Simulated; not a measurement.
# F6SnCu, r2SCAN: a self-consistent calculation at fixed positions

Program: an electronic-structure code (development build), plane waves with its own PAW datasets. The cell matches entry 8103869 of the Crystallography Open Database, at 0.972 times its volume per atom.

## Input

Lengths are in Å, energies in eV and positions fractional. Keys for the starting density, mixing and convergence are left out.

```yaml
crystal:
  lattice:
    - [5.45132468, 0.0, 0.0]
    - [-2.24300762, 4.53241539, 0.0]
    - [-0.22922706, -3.04042854, 4.22903129]
  atoms:
    - { symbol: F, position: [0.748, 0.118, 0.871], spin: 0.0 }
    - { symbol: F, position: [0.252, 0.882, 0.129], spin: 0.0 }
    - { symbol: F, position: [0.737, 0.876, 0.266], spin: 0.0 }
    - { symbol: F, position: [0.263, 0.124, 0.734], spin: 0.0 }
    - { symbol: Sn, position: [0.5, 0.0, 0.5], spin: 0.0 }
    - { symbol: Cu, position: [0.0, 0.0, 0.0], spin: 1.0 }
    - { symbol: F, position: [0.25, 0.497, 0.364], spin: 0.0 }
    - { symbol: F, position: [0.75, 0.503, 0.636], spin: 0.0 }
kpoints:
  mp_grid: { grid: [4, 5, 4], shift: [0.0, 0.5, 0.5] }
magnetization:
  spin_polarized: true
scf:
  occupations: { method: fermi_dirac }
hamiltonian:
  pseudopotentials: { kind: paw }
  xc: r2scan
basis:
  ecutwfc: 500
```

## Result

- Free energy: -17529.9275 eV per cell, -2191.2409 eV per atom (its zero depends on the PAW datasets)
- Energy extrapolated to zero smearing: -17529.9251 eV per cell
- Valence electrons: 75
- k-points at the start of the run: 40
- Spin: collinear
- Total spin moment of the cell: about 1.0 μB

Electrons near each atom are the smooth valence density's integral over a sphere (radii in Å: F 0.96, Sn 1.40, Cu 1.40). The spheres may overlap, only waves up to 11 Å⁻¹ are summed, and the values aren't ionic charges. The spin moments are the program's own, from other spheres that don't overlap.

| Atom | Electrons | Spin moment, μB |
|---|---|---|
| F 1 | 6.79 | 0.04 |
| F 2 | 6.79 | 0.04 |
| F 3 | 6.79 | 0.00 |
| F 4 | 6.79 | 0.00 |
| Sn 5 | 13.11 | 0.00 |
| Cu 6 | 18.80 | 0.81 |
| F 7 | 6.79 | 0.04 |
| F 8 | 6.79 | 0.04 |

Long-wave Fourier components of the smooth valence density, as its integral over the cell times exp(-iG·r), in electrons:

| h k l | d, Å | Re | Im |
|---|---|---|---|
| 1 0 0 | 4.586 | 4.88 | 0.00 |
| 0 1 -1 | 4.274 | 5.09 | 0.00 |
| 0 0 1 | 4.229 | 5.30 | 0.00 |
| 1 -1 0 | 4.171 | 5.92 | 0.00 |
| 1 0 -1 | 3.838 | 30.8 | 0.00 |
| 0 1 0 | 3.680 | 30.0 | 0.00 |
| 1 -1 1 | 3.678 | 29.9 | 0.00 |
| 1 1 -1 | 2.767 | 18.0 | 0.00 |
| 2 -1 0 | 2.710 | 15.4 | 0.00 |
| 1 0 1 | 2.682 | 16.0 | 0.00 |
| 0 1 -2 | 2.604 | 8.98 | 0.00 |
| 1 -1 -1 | 2.558 | 5.02 | 0.00 |
| 1 -2 1 | 2.528 | 5.65 | 0.00 |
| 2 0 -1 | 2.391 | 8.24 | 0.00 |

This state isn't known to be the ground state.
